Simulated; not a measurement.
# Al4Cu2Mg2, a composed functional: a self-consistent calculation at fixed positions

Program: an electronic-structure code (development build), plane waves with its own PAW datasets. The cell matches entry 7222567 of the Crystallography Open Database, at 1.031 times its volume per atom.

## Input

Lengths are in Å, energies in eV and positions fractional. Keys for the starting density, mixing and convergence are left out.

```yaml
crystal:
  lattice:
    - [4.052563, 0.0, 0.0]
    - [2.026282, -4.679454, 0.0]
    - [0.0, 0.0, -7.196207]
  atoms:
    - { symbol: Al, position: [0.35577, 0.28846, 0.9444] }
    - { symbol: Al, position: [0.64423, 0.71154, 0.4444] }
    - { symbol: Al, position: [0.64423, 0.71154, 0.0556] }
    - { symbol: Al, position: [0.35577, 0.28846, 0.5556] }
    - { symbol: Cu, position: [0.78008, 0.43984, 0.75] }
    - { symbol: Cu, position: [0.21992, 0.56016, 0.25] }
    - { symbol: Mg, position: [0.0651, 0.8698, 0.75] }
    - { symbol: Mg, position: [0.9349, 0.1302, 0.25] }
kpoints:
  mp_grid: { grid: [3, 2, 2], shift: [0, 0, 0] }
magnetization:
  spin_polarized: false
scf:
  occupations: { method: fermi_dirac }
hamiltonian:
  pseudopotentials: { kind: paw }
  xc:
    exchange: pbe
    correlation: pbe
    exx: { coeff: 0.243, omega: 0.12 }
basis:
  ecutwfc: 420
```

## Result

The hybrid ran on the mesh above. Its free energy and density were then corrected to a 5×4×3 mesh, by adding the change that a PBE run showed between the two meshes.

- Free energy: -19249.5203 eV per cell, -2406.1900 eV per atom (its zero depends on the PAW datasets)
- Valence electrons: 70
- k-points at the start of the run: 8
- Spin: not polarised

Electrons near each atom are the smooth valence density's integral over a sphere (radii in Å: Al 1.40, Cu 1.40, Mg 1.40). The spheres may overlap, only waves up to 11 Å⁻¹ are summed, and the values aren't ionic charges.

| Atom | Electrons |
|---|---|
| Al 1 | 2.12 |
| Al 2 | 2.12 |
| Al 3 | 2.12 |
| Al 4 | 2.12 |
| Cu 5 | 18.80 |
| Cu 6 | 18.80 |
| Mg 7 | 8.91 |
| Mg 8 | 8.91 |

Long-wave Fourier components of the smooth valence density, as its integral over the cell times exp(-iG·r), in electrons:

| h k l | d, Å | Re | Im |
|---|---|---|---|
| 0 1 0 | 4.679 | -21.5 | 0.00 |
| 0 1 1 | 3.923 | 1.96 | 0.00 |
| 0 1 -1 | 3.923 | -1.96 | 0.00 |
| 1 0 0 | 3.719 | 17.6 | 0.00 |
| 1 1 0 | 3.719 | 17.6 | 0.00 |
| 0 0 2 | 3.598 | -43.9 | 0.00 |
| 1 0 1 | 3.304 | -23.3 | 0.00 |
| 1 0 -1 | 3.304 | 23.3 | 0.00 |
| 1 1 1 | 3.304 | 23.3 | 0.00 |
| 1 1 -1 | 3.304 | -23.3 | 0.00 |
| 0 1 2 | 2.852 | 16.8 | 0.00 |
| 0 1 -2 | 2.852 | 16.8 | 0.00 |
| 1 0 2 | 2.586 | -17.5 | 0.00 |
| 1 0 -2 | 2.586 | -17.5 | 0.00 |

This state isn't known to be the ground state.
